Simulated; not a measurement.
# Pb2Ag2Cl2Br2, a composed functional: a self-consistent calculation at fixed positions

Program: an electronic-structure code (development build), plane waves with its own PAW datasets. The cell is a known structure type with other elements put in, at an estimated volume. It was generated, and needn't be a real material.

## Input

Lengths are in Å, energies in eV and positions fractional. Keys for the starting density, mixing and convergence are left out.

```yaml
crystal:
  lattice:
    - [4.182575, 0.0, 0.0]
    - [0.0, 4.182575, 0.0]
    - [0.0, 0.0, 11.63052]
  atoms:
    - { symbol: Pb, position: [0.25, 0.25, 0.8912] }
    - { symbol: Pb, position: [0.75, 0.75, 0.1088] }
    - { symbol: Ag, position: [0.25, 0.25, 0.3447] }
    - { symbol: Ag, position: [0.75, 0.75, 0.6553] }
    - { symbol: Cl, position: [0.25, 0.25, 0.596] }
    - { symbol: Cl, position: [0.75, 0.75, 0.404] }
    - { symbol: Br, position: [0.75, 0.25, 0.0] }
    - { symbol: Br, position: [0.25, 0.75, 0.0] }
kpoints:
  mp_grid: { grid: [4, 4, 2], shift: [0.5, 0.5, 0.5] }
magnetization:
  spin_polarized: false
scf:
  occupations: { method: fermi_dirac, width: 0.0981 }
  lower_state_search: "off"
hamiltonian:
  pseudopotentials: { kind: paw }
  xc:
    exchange: { pbe: { weight: 1.0, kappa: 0.851, mu: 0.1893 } }
    correlation: pbe
basis:
  ecutwfc: 420
```

## Result

- Free energy: -46519.9311 eV per cell, -5814.9914 eV per atom (its zero depends on the PAW datasets)
- Energy extrapolated to zero smearing: -46519.8797 eV per cell
- Valence electrons: 94
- k-points at the start of the run: 3
- Spin: not polarised

Electrons near each atom are the smooth valence density's integral over a sphere (radii in Å: Pb 1.40, Ag 1.40, Cl 1.28, Br 1.40). The spheres may overlap, only waves up to 11 Å⁻¹ are summed, and the values aren't ionic charges.

| Atom | Electrons |
|---|---|
| Pb 1 | 12.47 |
| Pb 2 | 12.47 |
| Ag 3 | 17.71 |
| Ag 4 | 17.71 |
| Cl 5 | 6.10 |
| Cl 6 | 6.10 |
| Br 7 | 6.84 |
| Br 8 | 6.84 |

Long-wave Fourier components of the smooth valence density, as its integral over the cell times exp(-iG·r), in electrons:

| h k l | d, Å | Re | Im |
|---|---|---|---|
| 0 0 1 | 11.630 | 1.88 | 0.00 |
| 0 0 2 | 5.815 | 7.13 | 0.00 |
| 0 1 1 | 3.936 | -7.21 | 0.00 |
| 0 1 -1 | 3.936 | 7.21 | 0.00 |
| 1 0 1 | 3.936 | -7.21 | 0.00 |
| 1 0 -1 | 3.936 | 7.21 | 0.00 |
| 0 0 3 | 3.877 | 30.4 | 0.00 |
| 0 1 2 | 3.396 | 34.1 | 0.00 |
| 0 1 -2 | 3.396 | -34.1 | 0.00 |
| 1 0 2 | 3.396 | 34.1 | 0.00 |
| 1 0 -2 | 3.396 | -34.1 | 0.00 |
| 1 1 0 | 2.958 | -41.1 | 0.00 |
| 1 -1 0 | 2.958 | 41.1 | 0.00 |
| 0 0 4 | 2.908 | -30.7 | 0.00 |

This state isn't known to be the ground state.
